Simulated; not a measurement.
# Zn2MnCuS4, PBE: a self-consistent calculation at fixed positions

Program: an electronic-structure code (development build), plane waves with its own PAW datasets. The cell is a known structure type with other elements put in, at an estimated volume. It was generated, and needn't be a real material.

## Input

Lengths are in Å, energies in eV and positions fractional. Keys for the starting density, mixing and convergence are left out.

```yaml
crystal:
  lattice:
    - [0.0, 5.34109328, 0.0]
    - [5.34109328, 0.0, 0.0]
    - [2.67054714, 2.67054714, -5.27242049]
  atoms:
    - { symbol: Zn, position: [0.75, 0.25, 0.5] }
    - { symbol: Zn, position: [0.25, 0.75, 0.5] }
    - { symbol: Mn, position: [0.0, 0.0, 0.0], spin: 4.5, spin_axis: [1.0, 0.0, 0.0] }
    - { symbol: Cu, position: [0.5, 0.5, 0.0], spin: 1, spin_axis: [-0.5, 0.86602, 0.0] }
    - { symbol: S, position: [0.62745, 0.62745, 0.25288] }
    - { symbol: S, position: [0.37255, 0.88033, 0.74712] }
    - { symbol: S, position: [0.11967, 0.11967, 0.25288] }
    - { symbol: S, position: [0.88033, 0.37255, 0.74712] }
kpoints:
  mp_grid: { grid: [4, 4, 4], shift: [0.0, 0.0, 0.0] }
magnetization:
  noncollinear: true
  spin_orbit: false
scf:
  occupations: { method: cold, width: 0.1566 }
hamiltonian:
  pseudopotentials: { kind: paw }
  xc: pbe
basis:
  ecutwfc: 420
```

## Result

- Free energy: -20774.9703 eV per cell, -2596.8713 eV per atom (its zero depends on the PAW datasets)
- Energy extrapolated to zero smearing: -20774.9711 eV per cell
- Valence electrons: 82
- k-points at the start of the run: 13
- Spin: spinor wavefunctions
- Total spin moment of the cell: about (4.0, 0.0, 0.0) μB

Electrons near each atom are the smooth valence density's integral over a sphere (radii in Å: Zn 1.40, Mn 1.40, Cu 1.40, S 1.32). The spheres may overlap, only waves up to 11 Å⁻¹ are summed, and the values aren't ionic charges. The spin moments are the program's own, under a smooth weight round each atom that overlaps its neighbours', so an atom can show some of a neighbour's spin and they needn't add up to the total.

| Atom | Electrons | Spin moment (x, y, z), μB |
|---|---|---|
| Zn 1 | 11.63 | 0.03, 0.00, 0.00 |
| Zn 2 | 11.63 | 0.03, 0.00, 0.00 |
| Mn 3 | 14.53 | 3.47, 0.01, 0.00 |
| Cu 4 | 18.68 | -0.09, 0.00, 0.00 |
| S 5 | 5.49 | 0.04, 0.00, 0.00 |
| S 6 | 5.49 | 0.04, 0.00, 0.00 |
| S 7 | 5.49 | 0.04, 0.00, 0.00 |
| S 8 | 5.49 | 0.04, 0.00, 0.00 |

Long-wave Fourier components of the smooth valence density, as its integral over the cell times exp(-iG·r), in electrons:

| h k l | d, Å | Re | Im |
|---|---|---|---|
| 0 0 1 | 5.272 | 9.02 | 0.00 |
| 0 1 0 | 4.765 | -3.94 | 0.00 |
| 0 1 1 | 4.765 | -3.94 | 0.00 |
| 1 0 0 | 4.765 | -3.94 | 0.00 |
| 1 0 1 | 4.765 | -3.94 | 0.00 |
| 1 1 1 | 3.777 | 8.78 | 0.00 |
| 1 -1 0 | 3.777 | 8.78 | 0.00 |
| 1 1 2 | 3.070 | 42.1 | 11.0 |
| 1 1 0 | 3.070 | 42.1 | -11.0 |
| 1 -1 1 | 3.070 | 42.1 | -11.0 |
| 1 -1 -1 | 3.070 | 42.1 | 11.0 |
| 0 1 2 | 2.936 | -4.42 | 0.00 |
| 0 1 -1 | 2.936 | -4.42 | 0.00 |
| 1 0 2 | 2.936 | -4.42 | 0.00 |

This state isn't known to be the ground state.
